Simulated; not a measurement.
# Cr3C3Ti3, LDA: a self-consistent calculation at fixed positions

Program: an electronic-structure code (development build), plane waves with its own PAW datasets. The cell is a known structure type with other elements put in, at an estimated volume. It was generated, and needn't be a real material.

## Input

Lengths are in Å, energies in eV and positions fractional. Keys for the starting density, mixing and convergence are left out.

```yaml
crystal:
  lattice:
    - [5.864039, 0.0, 0.0]
    - [-2.932019, 5.078407, 0.0]
    - [0.0, 0.0, 3.01421]
  atoms:
    - { symbol: Cr, position: [0.2536, 0.0, 0.0] }
    - { symbol: Cr, position: [0.7464, 0.7464, 0.0] }
    - { symbol: Cr, position: [0.0, 0.2536, 0.0] }
    - { symbol: C, position: [0.3333, 0.6667, 0.0] }
    - { symbol: C, position: [0.6667, 0.3333, 0.0] }
    - { symbol: Ti, position: [0.5937, 0.0, 0.5] }
    - { symbol: Ti, position: [0.4063, 0.4063, 0.5] }
    - { symbol: Ti, position: [0.0, 0.5937, 0.5] }
    - { symbol: C, position: [0.0, 0.0, 0.5] }
kpoints:
  mp_grid: { grid: [4, 4, 6], shift: [0.0, 0.0, 0.0] }
magnetization:
  spin_polarized: false
scf:
  occupations: { method: fermi_dirac }
  lower_state_search: "off"
hamiltonian:
  pseudopotentials: { kind: paw }
  xc: lda
basis:
  ecutwfc: 420
```

## Result

- Free energy: -18053.0208 eV per cell, -2005.8912 eV per atom (its zero depends on the PAW datasets)
- Energy extrapolated to zero smearing: -18052.8614 eV per cell
- Valence electrons: 90
- k-points at the start of the run: 28
- Spin: not polarised

Electrons near each atom are the smooth valence density's integral over a sphere (radii in Å: Cr 1.40, C 1.06, Ti 1.40). The spheres may overlap, only waves up to 11 Å⁻¹ are summed, and the values aren't ionic charges.

| Atom | Electrons |
|---|---|
| Cr 1 | 14.27 |
| Cr 2 | 14.27 |
| Cr 3 | 14.27 |
| C 4 | 3.78 |
| C 5 | 3.78 |
| Ti 6 | 11.54 |
| Ti 7 | 11.53 |
| Ti 8 | 11.54 |
| C 9 | 3.93 |

Long-wave Fourier components of the smooth valence density, as its integral over the cell times exp(-iG·r), in electrons:

| h k l | d, Å | Re | Im |
|---|---|---|---|
| 0 1 0 | 5.078 | 4.90 | 0.00 |
| 1 0 0 | 5.078 | 4.90 | 0.00 |
| 1 -1 0 | 5.078 | 4.90 | 0.00 |
| 0 0 1 | 3.014 | 8.63 | 0.00 |
| 1 1 0 | 2.932 | -12.1 | -4.30 |
| 1 -2 0 | 2.932 | -12.1 | -4.30 |
| 2 -1 0 | 2.932 | -12.1 | 4.30 |
| 0 1 1 | 2.592 | 8.47 | 0.00 |
| 0 1 -1 | 2.592 | 8.47 | 0.00 |
| 1 0 1 | 2.592 | 8.47 | 0.00 |
| 1 0 -1 | 2.592 | 8.47 | 0.00 |
| 1 -1 1 | 2.592 | 8.47 | 0.00 |
| 1 -1 -1 | 2.592 | 8.47 | 0.00 |
| 0 2 0 | 2.539 | 2.80 | 0.00 |

This state isn't known to be the ground state.
